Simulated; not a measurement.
# Li3Zn3La3, r2SCAN: a self-consistent calculation at fixed positions

Program: an electronic-structure code (development build), plane waves with its own PAW datasets. The cell is a known structure type with other elements put in, at an estimated volume. It was generated, and needn't be a real material.

## Input

Lengths are in Å, energies in eV and positions fractional. Keys for the starting density, mixing and convergence are left out.

```yaml
crystal:
  lattice:
    - [7.365473, 0.0, 0.0]
    - [-3.682737, 6.378692, 0.0]
    - [0.0, 0.0, 4.453001]
  atoms:
    - { symbol: Li, position: [0.3333, 0.6667, 0.5] }
    - { symbol: Li, position: [0.6667, 0.3333, 0.5] }
    - { symbol: Li, position: [0.0, 0.0, 0.0] }
    - { symbol: Zn, position: [0.2415, 0.0, 0.5] }
    - { symbol: Zn, position: [0.7585, 0.7585, 0.5] }
    - { symbol: Zn, position: [0.0, 0.2415, 0.5] }
    - { symbol: La, position: [0.57829, 0.0, 0.0] }
    - { symbol: La, position: [0.42171, 0.42171, 0.0] }
    - { symbol: La, position: [0.0, 0.57829, 0.0] }
kpoints:
  mp_grid: { grid: [3, 3, 4], shift: [0.0, 0.0, 0.5] }
magnetization:
  spin_polarized: false
scf:
  occupations: { method: fermi_dirac, width: 0.0128 }
  lower_state_search: "off"
hamiltonian:
  pseudopotentials: { kind: paw }
  xc: r2scan
basis:
  ecutwfc: 500
```

## Result

- Free energy: -29387.1451 eV per cell, -3265.2383 eV per atom (its zero depends on the PAW datasets)
- Energy extrapolated to zero smearing: -29387.1429 eV per cell
- Valence electrons: 78
- k-points at the start of the run: 8
- Spin: not polarised

Electrons near each atom are the smooth valence density's integral over a sphere (radii in Å: Li 1.40, Zn 1.40, La 1.40). The spheres may overlap, only waves up to 11 Å⁻¹ are summed, and the values aren't ionic charges.

| Atom | Electrons |
|---|---|
| Li 1 | 2.79 |
| Li 2 | 2.79 |
| Li 3 | 2.69 |
| Zn 4 | 11.13 |
| Zn 5 | 11.13 |
| Zn 6 | 11.13 |
| La 7 | 8.17 |
| La 8 | 8.17 |
| La 9 | 8.17 |

Long-wave Fourier components of the smooth valence density, as its integral over the cell times exp(-iG·r), in electrons:

| h k l | d, Å | Re | Im |
|---|---|---|---|
| 0 1 0 | 6.379 | 5.68 | 0.00 |
| 1 0 0 | 6.379 | 5.68 | 0.00 |
| 1 -1 0 | 6.379 | 5.68 | 0.00 |
| 0 0 1 | 4.453 | -12.8 | 0.00 |
| 1 1 0 | 3.683 | -8.52 | -8.35 |
| 1 -2 0 | 3.683 | -8.52 | -8.35 |
| 2 -1 0 | 3.683 | -8.52 | 8.35 |
| 0 1 1 | 3.651 | -10.2 | 0.00 |
| 0 1 -1 | 3.651 | -10.2 | 0.00 |
| 1 0 1 | 3.651 | -10.2 | 0.00 |
| 1 0 -1 | 3.651 | -10.2 | 0.00 |
| 1 -1 1 | 3.651 | -10.2 | 0.00 |
| 1 -1 -1 | 3.651 | -10.2 | 0.00 |
| 0 2 0 | 3.189 | 0.46 | 0.00 |

This state isn't known to be the ground state.
